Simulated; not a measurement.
# V2Cu2Li2O8, a composed functional: a self-consistent calculation at fixed positions

Program: an electronic-structure code (development build), plane waves with its own PAW datasets. The cell is disordered. It was generated, and needn't be a real material.

## Input

Lengths are in Å, energies in eV and positions fractional. Keys for the starting density, mixing and convergence are left out.

```yaml
crystal:
  lattice:
    - [5.790236, -0.876007, 0.251595]
    - [-0.516555, 4.762442, -0.34005]
    - [0.943082, -0.602416, 5.420674]
  atoms:
    - { symbol: V, position: [0.87612, 0.169272, 0.501935] }
    - { symbol: V, position: [0.117102, 0.695524, 0.305424] }
    - { symbol: Cu, position: [0.544787, 0.038173, 0.994607] }
    - { symbol: Cu, position: [0.310725, 0.371184, 0.895997] }
    - { symbol: Li, position: [0.679826, 0.637209, 0.623244] }
    - { symbol: Li, position: [0.935018, 0.932081, 0.019616] }
    - { symbol: O, position: [0.571338, 0.26649, 0.363718] }
    - { symbol: O, position: [0.135908, 0.010642, 0.664003] }
    - { symbol: O, position: [0.010995, 0.614407, 0.709519] }
    - { symbol: O, position: [0.54881, 0.897341, 0.335514] }
    - { symbol: O, position: [0.332955, 0.590778, 0.552741] }
    - { symbol: O, position: [0.838797, 0.338586, 0.134099] }
    - { symbol: O, position: [0.76202, 0.440432, 0.890732] }
    - { symbol: O, position: [0.255692, 0.821372, 0.816287] }
kpoints:
  mp_grid: { grid: [3, 4, 4], shift: [0.0, 0.0, 0.5] }
magnetization:
  spin_polarized: false
scf:
  occupations: { method: gaussian, width: 0.0436 }
  lower_state_search: "off"
hamiltonian:
  pseudopotentials: { kind: paw }
  xc: { exchange: r2scan, correlation: pbesol }
total_charge: -2
basis:
  ecutwfc: 500
```

## Result

- Free energy: -24036.5411 eV per cell, -1716.8958 eV per atom (its zero depends on the PAW datasets)
- Energy extrapolated to zero smearing: -24036.5389 eV per cell
- Valence electrons: 120
- k-points at the start of the run: 24
- Spin: not polarised

Electrons near each atom are the smooth valence density's integral over a sphere (radii in Å: V 1.40, Cu 1.40, Li 1.40, O 0.95). The spheres may overlap, only waves up to 11 Å⁻¹ are summed, and the values aren't ionic charges.

| Atom | Electrons |
|---|---|
| V 1 | 12.05 |
| V 2 | 12.03 |
| Cu 3 | 18.85 |
| Cu 4 | 18.50 |
| Li 5 | 3.36 |
| Li 6 | 3.36 |
| O 7 | 5.57 |
| O 8 | 5.69 |
| O 9 | 5.69 |
| O 10 | 5.55 |
| O 11 | 5.57 |
| O 12 | 5.63 |
| O 13 | 5.63 |
| O 14 | 5.63 |

Long-wave Fourier components of the smooth valence density, as its integral over the cell times exp(-iG·r), in electrons:

| h k l | d, Å | Re | Im |
|---|---|---|---|
| 1 0 0 | 5.565 | -6.51 | -8.45 |
| 0 0 1 | 5.333 | 11.2 | 9.49 |
| 0 1 0 | 4.591 | 2.05 | -10.6 |
| 1 0 1 | 4.267 | -6.58 | -3.50 |
| 1 -1 0 | 4.008 | -24.9 | 2.20 |
| 0 1 -1 | 3.761 | -1.67 | -4.86 |
| 1 -1 1 | 3.702 | -1.66 | 11.2 |
| 1 0 -1 | 3.536 | -33.0 | -4.34 |
| 0 1 1 | 3.253 | 5.78 | -17.9 |
| 1 1 0 | 3.207 | 1.89 | 19.8 |
| 1 -1 -1 | 2.865 | -3.98 | -21.8 |
| 2 0 0 | 2.783 | 0.40 | 0.22 |
| 1 1 1 | 2.755 | -20.8 | 8.02 |
| 1 1 -1 | 2.742 | -25.7 | 12.9 |

This state isn't known to be the ground state.
